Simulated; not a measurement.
# Re2, a composed functional: a self-consistent calculation at fixed positions

Program: an electronic-structure code (development build), plane waves with its own PAW datasets. The cell is a known structure type with other elements put in, at an estimated volume. It was generated, and needn't be a real material.

## Input

Lengths are in Å, energies in eV and positions fractional. Keys for the starting density, mixing and convergence are left out.

```yaml
crystal:
  lattice:
    - [2.862264, 0.0, 0.0]
    - [-1.431132, 2.478794, 0.0]
    - [0.0, 0.0, 4.460703]
  atoms:
    - { symbol: Re, position: [0.33333, 0.66667, 0.25], spin: 2.0 }
    - { symbol: Re, position: [0.66666, 0.33333, 0.75], spin: -2.0 }
kpoints:
  mp_grid: { grid: [4, 4, 2], shift: [0, 0, 0] }
magnetization:
  spin_polarized: true
scf:
  occupations: { method: fermi_dirac }
hamiltonian:
  pseudopotentials: { kind: paw }
  xc:
    exchange: pbe
    correlation: pbe
    exx: [{ coeff: 0.339, omega: 1.035 }, { coeff: 0.085 }]
basis:
  ecutwfc: 420
```

## Result

The hybrid ran on the mesh above. Its free energy and density were then corrected to a 7×7×4 mesh, by adding the change that a PBE run showed between the two meshes.

- Free energy: -21737.1415 eV per cell, -10868.5707 eV per atom (its zero depends on the PAW datasets)
- Valence electrons: 30
- k-points at the start of the run: 8
- Spin: collinear
- Total spin moment of the cell: about -0.3 μB

Electrons near each atom are the smooth valence density's integral over a sphere (radii in Å: Re 1.40). The spheres may overlap, only waves up to 11 Å⁻¹ are summed, and the values aren't ionic charges. The spin moments are the program's own, from other spheres that don't overlap.

| Atom | Electrons | Spin moment, μB |
|---|---|---|
| Re 1 | 13.73 | -0.15 |
| Re 2 | 13.73 | -0.15 |

Long-wave Fourier components of the smooth valence density, as its integral over the cell times exp(-iG·r), in electrons:

| h k l | d, Å | Re | Im |
|---|---|---|---|
| 0 1 0 | 2.479 | -6.40 | 0.00 |
| 1 0 0 | 2.479 | -6.40 | 0.00 |
| 1 -1 0 | 2.479 | -6.40 | 0.00 |
| 0 0 2 | 2.230 | -10.8 | 0.00 |
| 0 1 1 | 2.167 | 8.96 | 0.00 |
| 0 1 -1 | 2.167 | -8.96 | 0.00 |
| 1 0 1 | 2.167 | -8.96 | 0.00 |
| 1 0 -1 | 2.167 | 8.96 | 0.00 |
| 1 -1 1 | 2.167 | 8.96 | 0.00 |
| 1 -1 -1 | 2.167 | -8.96 | 0.00 |
| 0 1 2 | 1.658 | 2.98 | 0.00 |
| 0 1 -2 | 1.658 | 2.98 | 0.00 |
| 1 0 2 | 1.658 | 2.98 | 0.00 |
| 1 0 -2 | 1.658 | 2.98 | 0.00 |

This state isn't known to be the ground state.
